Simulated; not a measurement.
# PrCoSb, PBE +U: a self-consistent calculation at fixed positions

Program: an electronic-structure code (development build), plane waves with its own PAW datasets. The cell is a known structure type with other elements put in, then strained and with its atoms displaced. It was generated, and needn't be a real material.

## Input

Lengths are in Å, energies in eV and positions fractional. Keys for the starting density, mixing and convergence are left out.

```yaml
crystal:
  lattice:
    - [0.013829, 3.192689, 3.093719]
    - [3.141538, 0.024486, 3.083062]
    - [3.150209, 3.190704, 0.015815]
  atoms:
    - { symbol: Pr, position: [0.488282, 0.495604, 0.493782], spin: 2.0 }
    - { symbol: Co, position: [0.237503, 0.262989, 0.237071], spin: -3.0 }
    - { symbol: Sb, position: [0.006432, 0.989904, 0.996513] }
kpoints:
  mp_grid: { grid: [5, 5, 5], shift: [0.5, 0.0, 0.0] }
magnetization:
  spin_polarized: true
scf:
  occupations: { method: fermi_dirac, width: 0.0697 }
hamiltonian:
  pseudopotentials: { kind: paw }
  xc: pbe
  hubbard:
    projectors: all-electron-ortho-atomic
    sites:
      - { species: Co, l: d, u: 5.01, j: 0.86 }
      - { species: Pr, l: f, u: 4.35, j: 0.82 }
basis:
  ecutwfc: 420
```

## Result

- Free energy: -18543.9698 eV per cell, -6181.3233 eV per atom (its zero depends on the PAW datasets)
- Energy extrapolated to zero smearing: -18543.9593 eV per cell
- Valence electrons: 45
- k-points at the start of the run: 63
- Spin: collinear
- Total spin moment of the cell: about 0.7 μB

Electrons near each atom are the smooth valence density's integral over a sphere (radii in Å: Pr 1.40, Co 1.39, Sb 1.40). The spheres may overlap, only waves up to 11 Å⁻¹ are summed, and the values aren't ionic charges. The spin moments are the program's own, from other spheres that don't overlap.

| Atom | Electrons | Spin moment, μB |
|---|---|---|
| Pr 1 | 10.71 | 2.08 |
| Co 2 | 16.84 | -1.67 |
| Sb 3 | 13.38 | -0.01 |

Long-wave Fourier components of the smooth valence density, as its integral over the cell times exp(-iG·r), in electrons:

| h k l | d, Å | Re | Im |
|---|---|---|---|
| 1 1 1 | 3.637 | 2.12 | 13.2 |
| 1 0 0 | 3.616 | 4.22 | -14.6 |
| 0 0 1 | 3.613 | 4.25 | -13.7 |
| 0 1 0 | 3.600 | 1.99 | -13.2 |
| 1 0 1 | 3.179 | 2.57 | -1.55 |
| 0 1 1 | 3.139 | 2.27 | 1.19 |
| 1 1 0 | 3.080 | 2.07 | 0.83 |
| 1 1 2 | 2.242 | 20.2 | 2.69 |
| 1 -1 0 | 2.226 | 20.1 | 1.14 |
| 2 1 1 | 2.222 | 20.0 | 2.33 |
| 0 1 -1 | 2.203 | 19.9 | -1.46 |
| 1 2 1 | 2.200 | 19.9 | 1.18 |
| 1 0 -1 | 2.197 | 20.0 | -0.33 |
| 2 1 2 | 1.918 | 5.67 | -9.30 |

A later search on this cell and these settings reached a lower state, so the state above isn't the ground state. An open f shell has many self-consistent states, and a run often ends in a higher one.
